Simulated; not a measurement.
# Si2Eu2Hf2, PBE: a self-consistent calculation at fixed positions

Program: an electronic-structure code (development build), plane waves with its own PAW datasets. The cell is a known structure type with other elements put in, at an estimated volume. It was generated, and needn't be a real material.

## Input

Lengths are in Å, energies in eV and positions fractional. Keys for the starting density, mixing and convergence are left out.

```yaml
crystal:
  lattice:
    - [4.33392234, 0.0, 0.0]
    - [0.0, 4.33392234, 0.0]
    - [0.0, 0.0, 7.28461234]
  atoms:
    - { symbol: Si, position: [0.25, 0.25, 0.175] }
    - { symbol: Si, position: [0.75, 0.75, 0.825] }
    - { symbol: Eu, position: [0.25, 0.25, 0.679] }
    - { symbol: Eu, position: [0.75, 0.75, 0.321] }
    - { symbol: Hf, position: [0.75, 0.25, 0.0] }
    - { symbol: Hf, position: [0.25, 0.75, 0.0] }
kpoints:
  mp_grid: { grid: [4, 4, 3], shift: [0.5, 0.5, 0.5] }
magnetization:
  spin_polarized: true
scf:
  occupations: { method: fermi_dirac, width: 0.0168 }
hamiltonian:
  pseudopotentials: { kind: paw }
  xc: pbe
basis:
  ecutwfc: 420
```

## Result

- Free energy: -50248.1838 eV per cell, -8374.6973 eV per atom (its zero depends on the PAW datasets)
- Energy extrapolated to zero smearing: -50248.1821 eV per cell
- Valence electrons: 94
- k-points at the start of the run: 6
- Spin: collinear
- Total spin moment of the cell: about 14.3 μB

Electrons near each atom are the smooth valence density's integral over a sphere (radii in Å: Si 1.40, Eu 1.40, Hf 1.40). The spheres may overlap, only waves up to 11 Å⁻¹ are summed, and the values aren't ionic charges. The spin moments are the program's own, from other spheres that don't overlap.

| Atom | Electrons | Spin moment, μB |
|---|---|---|
| Si 1 | 3.81 | -0.04 |
| Si 2 | 3.81 | -0.04 |
| Eu 3 | 14.86 | 6.80 |
| Eu 4 | 14.86 | 6.80 |
| Hf 5 | 24.48 | 0.00 |
| Hf 6 | 24.48 | 0.00 |

Long-wave Fourier components of the smooth valence density, as its integral over the cell times exp(-iG·r), in electrons:

| h k l | d, Å | Re | Im |
|---|---|---|---|
| 0 0 1 | 7.285 | 38.1 | 0.00 |
| 0 1 1 | 3.725 | 17.4 | 0.00 |
| 0 1 -1 | 3.725 | -17.4 | 0.00 |
| 1 0 1 | 3.725 | 17.4 | 0.00 |
| 1 0 -1 | 3.725 | -17.4 | 0.00 |
| 0 0 2 | 3.642 | 22.7 | 0.00 |
| 1 1 0 | 3.064 | 13.2 | 0.00 |
| 1 -1 0 | 3.064 | -13.2 | 0.00 |
| 1 1 1 | 2.825 | 40.4 | 0.00 |
| 1 1 -1 | 2.825 | 40.4 | 0.00 |
| 1 -1 1 | 2.825 | -40.4 | 0.00 |
| 1 -1 -1 | 2.825 | -40.4 | 0.00 |
| 0 1 2 | 2.788 | -15.7 | 0.00 |
| 0 1 -2 | 2.788 | 15.7 | 0.00 |

This state isn't known to be the ground state.
